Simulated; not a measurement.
# PrO3Ba, PBE +U with spin-orbit coupling: a self-consistent calculation at fixed positions

Program: an electronic-structure code (development build), plane waves with its own PAW datasets. The cell is a known structure type with other elements put in, at an estimated volume. It was generated, and needn't be a real material.

## Input

Lengths are in Å, energies in eV and positions fractional. Keys for the starting density, mixing and convergence are left out.

```yaml
crystal:
  lattice:
    - [4.47036704, 0.0, 0.0]
    - [0.0, 4.47036704, 0.0]
    - [0.0, 0.0, 4.47036704]
  atoms:
    - { symbol: Pr, position: [0.0, 0.0, 0.0] }
    - { symbol: O, position: [0.5, 0.0, 0.0] }
    - { symbol: O, position: [0.0, 0.5, 0.0] }
    - { symbol: O, position: [0.0, 0.0, 0.5] }
    - { symbol: Ba, position: [0.5, 0.5, 0.5] }
kpoints:
  mp_grid: { grid: [4, 4, 4], shift: [0.0, 0.0, 0.0] }
magnetization:
  noncollinear: true
  spin_orbit: true
scf:
  occupations: { method: fermi_dirac }
hamiltonian:
  pseudopotentials: { kind: paw_fr }
  xc: pbe
  hubbard:
    projectors: all-electron-ortho-atomic
    sites: [{ species: Pr, l: f, u_eff: 2.12 }]
basis:
  ecutwfc: 420
```

## Result

- Free energy: -14603.8082 eV per cell, -2920.7616 eV per atom (its zero depends on the PAW datasets)
- Energy extrapolated to zero smearing: -14603.7407 eV per cell
- Valence electrons: 41
- k-points at the start of the run: 10
- Spin: spinor wavefunctions, with every site's spin moment under 0.01 μB

Electrons near each atom are the smooth valence density's integral over a sphere (radii in Å: Pr 1.40, O 0.95, Ba 1.40). The spheres may overlap, only waves up to 11 Å⁻¹ are summed, and the values aren't ionic charges.

| Atom | Electrons |
|---|---|
| Pr 1 | 10.68 |
| O 2 | 5.63 |
| O 3 | 5.63 |
| O 4 | 5.63 |
| Ba 5 | 7.29 |

Eigenvalues of the Hubbard occupation matrices (spin and orbital together):

- Pr 1 4f: 0.02 0.02 0.04 0.04 0.04 0.04 0.11 0.11 0.13 0.13 0.13 0.13 0.52 0.52

Long-wave Fourier components of the smooth valence density, as the integral over the cell of the density times exp(-iG·r), in electrons:

| h k l | d, Å | Re | Im |
|---|---|---|---|
| 0 0 1 | 4.470 | 8.10 | 0.00 |
| 0 1 0 | 4.470 | 8.10 | 0.00 |
| 1 0 0 | 4.470 | 8.10 | 0.00 |
| 0 1 1 | 3.161 | 5.00 | 0.00 |
| 0 1 -1 | 3.161 | 5.00 | 0.00 |
| 1 0 1 | 3.161 | 5.00 | 0.00 |
| 1 0 -1 | 3.161 | 5.00 | 0.00 |
| 1 1 0 | 3.161 | 5.00 | 0.00 |
| 1 -1 0 | 3.161 | 5.00 | 0.00 |
| 1 1 1 | 2.581 | -10.3 | 0.00 |
| 1 1 -1 | 2.581 | -10.3 | 0.00 |
| 1 -1 1 | 2.581 | -10.3 | 0.00 |
| 1 -1 -1 | 2.581 | -10.3 | 0.00 |
| 0 0 2 | 2.235 | 15.2 | 0.00 |

A later search on this cell and these settings reached a lower state, so the state above isn't the ground state. An open f shell has many self-consistent states, and a run often ends in a higher one.
